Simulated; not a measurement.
# Li2CuO2, r2SCAN with spin-orbit coupling: a self-consistent calculation at fixed positions

Program: an electronic-structure code (development build), plane waves with its own PAW datasets. The cell is strained, with displaced atoms. It was generated, and needn't be a real material.

## Input

Lengths are in Å, energies in eV and positions fractional. Keys for the starting density, mixing and convergence are left out.

```yaml
crystal:
  lattice:
    - [3.6e-05, 2.791721, 0.000103]
    - [3.570679, 4.6e-05, -1.2e-05]
    - [1.785373, 1.395714, -4.579555]
  atoms:
    - { symbol: Li, position: [0.271719, 0.818297, 0.437139] }
    - { symbol: Li, position: [0.692283, 0.19759, 0.559632] }
    - { symbol: Cu, position: [0.956457, 0.492938, 0.989818], spin: 1, spin_axis: [-0.32716, -0.8328, 0.44655] }
    - { symbol: O, position: [0.309371, 0.33994, 0.292332] }
    - { symbol: O, position: [0.632171, 0.613108, 0.697094] }
kpoints:
  mp_grid: { grid: [7, 5, 4], shift: [0.0, 0.5, 0.0] }
magnetization:
  noncollinear: true
  spin_orbit: true
scf:
  occupations: { method: cold, width: 0.0287 }
hamiltonian:
  pseudopotentials: { kind: paw_fr }
  xc: r2scan
basis:
  ecutwfc: 500
```

## Result

- Free energy: -8179.1216 eV per cell, -1635.8243 eV per atom (its zero depends on the PAW datasets)
- Energy extrapolated to zero smearing: -8179.1216 eV per cell
- Valence electrons: 37
- k-points at the start of the run: 140
- Spin: spinor wavefunctions
- Total spin moment of the cell: about (-0.3, -0.8, 0.5) μB

Electrons near each atom are the smooth valence density's integral over a sphere (radii in Å: Li 1.40, Cu 1.40, O 0.95). The spheres may overlap, only waves up to 11 Å⁻¹ are summed, and the values aren't ionic charges. The spin moments are the program's own, under a smooth weight round each atom that overlaps its neighbours', so an atom can show some of a neighbour's spin and they needn't add up to the total.

| Atom | Electrons | Spin moment (x, y, z), μB |
|---|---|---|
| Li 1 | 4.68 | -0.02, -0.05, 0.03 |
| Li 2 | 4.54 | -0.02, -0.04, 0.02 |
| Cu 3 | 19.12 | -0.21, -0.54, 0.29 |
| O 4 | 5.78 | -0.08, -0.20, 0.10 |
| O 5 | 5.79 | -0.08, -0.20, 0.11 |

Long-wave Fourier components of the smooth valence density, as the integral over the cell of the density times exp(-iG·r), in electrons:

| h k l | d, Å | Re | Im |
|---|---|---|---|
| 0 0 1 | 4.580 | 9.02 | 0.90 |
| 0 1 1 | 3.327 | -20.0 | -2.56 |
| 0 1 0 | 3.327 | -19.9 | -1.68 |
| 1 0 0 | 2.671 | 7.94 | 2.79 |
| 1 0 1 | 2.670 | 7.04 | 3.29 |
| 0 1 2 | 2.321 | -6.72 | -0.61 |
| 0 1 -1 | 2.321 | -8.17 | 1.17 |
| 0 0 2 | 2.290 | 8.89 | 1.26 |
| 1 1 1 | 2.199 | -8.00 | -2.31 |
| 1 -1 0 | 2.199 | -8.22 | -3.06 |
| 1 0 -1 | 2.060 | 19.4 | 3.55 |
| 1 0 2 | 2.060 | 18.0 | 6.23 |
| 1 1 0 | 1.983 | -10.0 | -3.98 |
| 1 -1 -1 | 1.983 | -10.9 | -1.42 |

This state isn't known to be the ground state.
